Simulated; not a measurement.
# YOTa, PBE0: a self-consistent calculation at fixed positions

Program: an electronic-structure code (development build), plane waves with its own PAW datasets. The system is an isolated atom, molecule or cluster in a periodic box.

## Input

Lengths are in Å, energies in eV and positions fractional. Keys for the starting density, mixing and convergence are left out.

```yaml
crystal:
  lattice:
    - [13.566097, 0.0, 0.0]
    - [0.0, 13.094676, 0.0]
    - [0.0, 0.0, 13.771174]
  atoms:
    - { symbol: "Y", position: [0.576733795, 0.534162787, 0.583036944] }
    - { symbol: O, position: [0.471683129, 0.56149579, 0.468237599] }
    - { symbol: Ta, position: [0.423266205, 0.43850421, 0.416963056] }
kpoints:
  mp_grid: { grid: [1, 1, 1], shift: [0, 0, 0] }
magnetization:
  spin_polarized: false
scf:
  occupations: { method: fermi_dirac, width: 0.0852 }
hamiltonian:
  pseudopotentials: { kind: paw }
  xc: pbe0
basis:
  ecutwfc: 420
```

## Result

- Free energy: -14340.9593 eV per cell, -4780.3198 eV per atom (its zero depends on the PAW datasets)
- Valence electrons: 30
- k-points at the start of the run: 1
- Spin: not polarised

Electrons near each atom are the smooth valence density's integral over a sphere (radii in Å: Y 1.40, O 0.95, Ta 1.40). The spheres may overlap, only waves up to 11 Å⁻¹ are summed, and the values aren't ionic charges.

| Atom | Electrons |
|---|---|
| Y 1 | 8.63 |
| O 2 | 5.72 |
| Ta 3 | 11.05 |

Long-wave Fourier components of the smooth valence density, as its integral over the cell times exp(-iG·r), in electrons:

| h k l | d, Å | Re | Im |
|---|---|---|---|
| 0 0 1 | 13.771 | -25.7 | -2.24 |
| 1 0 0 | 13.566 | -26.1 | -2.04 |
| 0 1 0 | 13.095 | -27.1 | -0.16 |
| 1 0 1 | 9.664 | 17.3 | 3.95 |
| 1 0 -1 | 9.664 | 27.6 | -0.21 |
| 0 1 1 | 9.489 | 20.5 | 1.75 |
| 0 1 -1 | 9.489 | 26.0 | -2.00 |
| 1 1 0 | 9.422 | 21.1 | 1.61 |
| 1 -1 0 | 9.422 | 26.2 | 1.80 |
| 1 1 1 | 7.776 | -11.4 | -2.60 |
| 1 1 -1 | 7.776 | -25.2 | 0.16 |
| 1 -1 1 | 7.776 | -20.1 | -3.99 |
| 1 -1 -1 | 7.776 | -24.8 | 0.20 |
| 0 0 2 | 6.886 | 15.5 | 4.01 |

This state isn't known to be the ground state.
